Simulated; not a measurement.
# CdSe, PBE: a self-consistent calculation at fixed positions

Program: an electronic-structure code (development build), plane waves with its own PAW datasets. The cell is a known structure type with other elements put in, at an estimated volume. It was generated, and needn't be a real material.

## Input

Lengths are in Å, energies in eV and positions fractional. Keys for the starting density, mixing and convergence are left out.

```yaml
crystal:
  lattice:
    - [0.0, 2.840837, 2.840837]
    - [2.840837, 0.0, 2.840837]
    - [2.840837, 2.840837, 0.0]
  atoms:
    - { symbol: Cd, position: [0.0, 0.0, 0.0] }
    - { symbol: Se, position: [0.25, 0.25, 0.25] }
kpoints:
  mp_grid: { grid: [6, 6, 6], shift: [0.0, 0.0, 0.0] }
magnetization:
  spin_polarized: false
scf:
  occupations: { method: fermi_dirac }
  lower_state_search: "off"
hamiltonian:
  pseudopotentials: { kind: paw }
  xc: pbe
basis:
  ecutwfc: 420
```

## Result

- Free energy: -13724.0808 eV per cell, -6862.0404 eV per atom (its zero depends on the PAW datasets)
- Energy extrapolated to zero smearing: -13724.0807 eV per cell
- Valence electrons: 36
- k-points at the start of the run: 16
- Spin: not polarised

Electrons near each atom are the smooth valence density's integral over a sphere (radii in Å: Cd 1.40, Se 1.40). The spheres may overlap, only waves up to 11 Å⁻¹ are summed, and the values aren't ionic charges.

| Atom | Electrons |
|---|---|
| Cd 1 | 19.08 |
| Se 2 | 15.32 |

Long-wave Fourier components of the smooth valence density, as its integral over the cell times exp(-iG·r), in electrons:

| h k l | d, Å | Re | Im |
|---|---|---|---|
| 0 0 1 | 3.280 | 14.2 | -11.6 |
| 0 1 0 | 3.280 | 14.2 | -11.6 |
| 1 0 0 | 3.280 | 14.2 | -11.6 |
| 1 1 1 | 3.280 | 14.2 | 11.6 |
| 0 1 1 | 2.841 | 2.43 | 0.00 |
| 1 0 1 | 2.841 | 2.43 | 0.00 |
| 1 1 0 | 2.841 | 2.43 | 0.00 |
| 0 1 -1 | 2.009 | 17.1 | 0.00 |
| 1 0 -1 | 2.009 | 17.1 | 0.00 |
| 1 1 2 | 2.009 | 17.1 | 0.00 |
| 1 2 1 | 2.009 | 17.1 | 0.00 |
| 1 -1 0 | 2.009 | 17.1 | 0.00 |
| 2 1 1 | 2.009 | 17.1 | 0.00 |
| 0 1 2 | 1.713 | 7.41 | 6.55 |

This state isn't known to be the ground state.
